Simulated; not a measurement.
# O2Na5SNi, PBE: a self-consistent calculation at fixed positions

Program: an electronic-structure code (development build), plane waves with its own PAW datasets. The cell is a slab in vacuum. It was generated, and needn't be a real material.

## Input

Lengths are in Å, energies in eV and positions fractional. Keys for the starting density, mixing and convergence are left out.

```yaml
crystal:
  lattice:
    - [8.023035, 0.0, 0.0]
    - [0.009632, 6.374349, 0.0]
    - [0.0, 0.0, 14.004775]
  atoms:
    - { symbol: O, position: [0.22385, 0.119782, 0.054574], spin: 0.0 }
    - { symbol: O, position: [0.782423, 0.122746, 0.060067], spin: 0.0 }
    - { symbol: Na, position: [0.254659, 0.37699, 0.169155], spin: 0.0 }
    - { symbol: Na, position: [0.261232, 0.870336, 0.168135], spin: 0.0 }
    - { symbol: Na, position: [0.74431, 0.364483, 0.170212], spin: 0.0 }
    - { symbol: Na, position: [0.745778, 0.871741, 0.169961], spin: 0.0 }
    - { symbol: S, position: [0.494412, 0.631849, 0.056436], spin: 0.0 }
    - { symbol: Na, position: [0.501133, 0.126515, 0.056661], spin: 0.0 }
    - { symbol: Ni, position: [0.99934, 0.123343, 0.057739], spin: 2.0 }
kpoints:
  mp_grid: { grid: [3, 3, 1], shift: [0.0, 0.0, 0.0] }
magnetization:
  spin_polarized: true
scf:
  occupations: { method: fermi_dirac }
hamiltonian:
  pseudopotentials: { kind: paw }
  xc: pbe
basis:
  ecutwfc: 420
```

## Result

- Free energy: -15308.5387 eV per cell, -1700.9487 eV per atom (its zero depends on the PAW datasets)
- Energy extrapolated to zero smearing: -15308.4609 eV per cell
- Valence electrons: 81
- k-points at the start of the run: 5
- Spin: collinear
- Total spin moment of the cell: about 2.0 μB

Electrons near each atom are the smooth valence density's integral over a sphere (radii in Å: O 0.95, Na 1.40, S 1.32, Ni 1.38). The spheres may overlap, only waves up to 11 Å⁻¹ are summed, and the values aren't ionic charges. The spin moments are the program's own, from other spheres that don't overlap.

| Atom | Electrons | Spin moment, μB |
|---|---|---|
| O 1 | 5.57 | 0.27 |
| O 2 | 5.62 | 0.26 |
| Na 3 | 8.28 | 0.00 |
| Na 4 | 8.31 | 0.00 |
| Na 5 | 8.32 | 0.00 |
| Na 6 | 8.30 | 0.00 |
| S 7 | 5.08 | 0.04 |
| Na 8 | 8.35 | 0.00 |
| Ni 9 | 18.11 | 1.12 |

Long-wave Fourier components of the smooth valence density, as its integral over the cell times exp(-iG·r), in electrons:

| h k l | d, Å | Re | Im |
|---|---|---|---|
| 0 0 1 | 14.005 | 58.8 | -46.0 |
| 1 0 0 | 8.023 | 3.94 | -0.11 |
| 0 0 2 | 7.002 | 14.6 | -55.9 |
| 1 0 1 | 6.962 | 4.57 | -1.10 |
| 1 0 -1 | 6.962 | 4.08 | 0.48 |
| 0 1 0 | 6.374 | 22.5 | -21.6 |
| 0 1 1 | 5.802 | 13.2 | -27.8 |
| 0 1 -1 | 5.802 | 28.4 | -12.1 |
| 1 0 2 | 5.276 | 4.80 | -3.20 |
| 1 0 -2 | 5.276 | 4.62 | 2.04 |
| 1 1 0 | 4.995 | 11.3 | -10.2 |
| 1 -1 0 | 4.987 | 9.89 | 11.4 |
| 0 1 2 | 4.714 | 2.43 | -29.9 |
| 0 1 -2 | 4.714 | 30.0 | -1.10 |

This state isn't known to be the ground state.
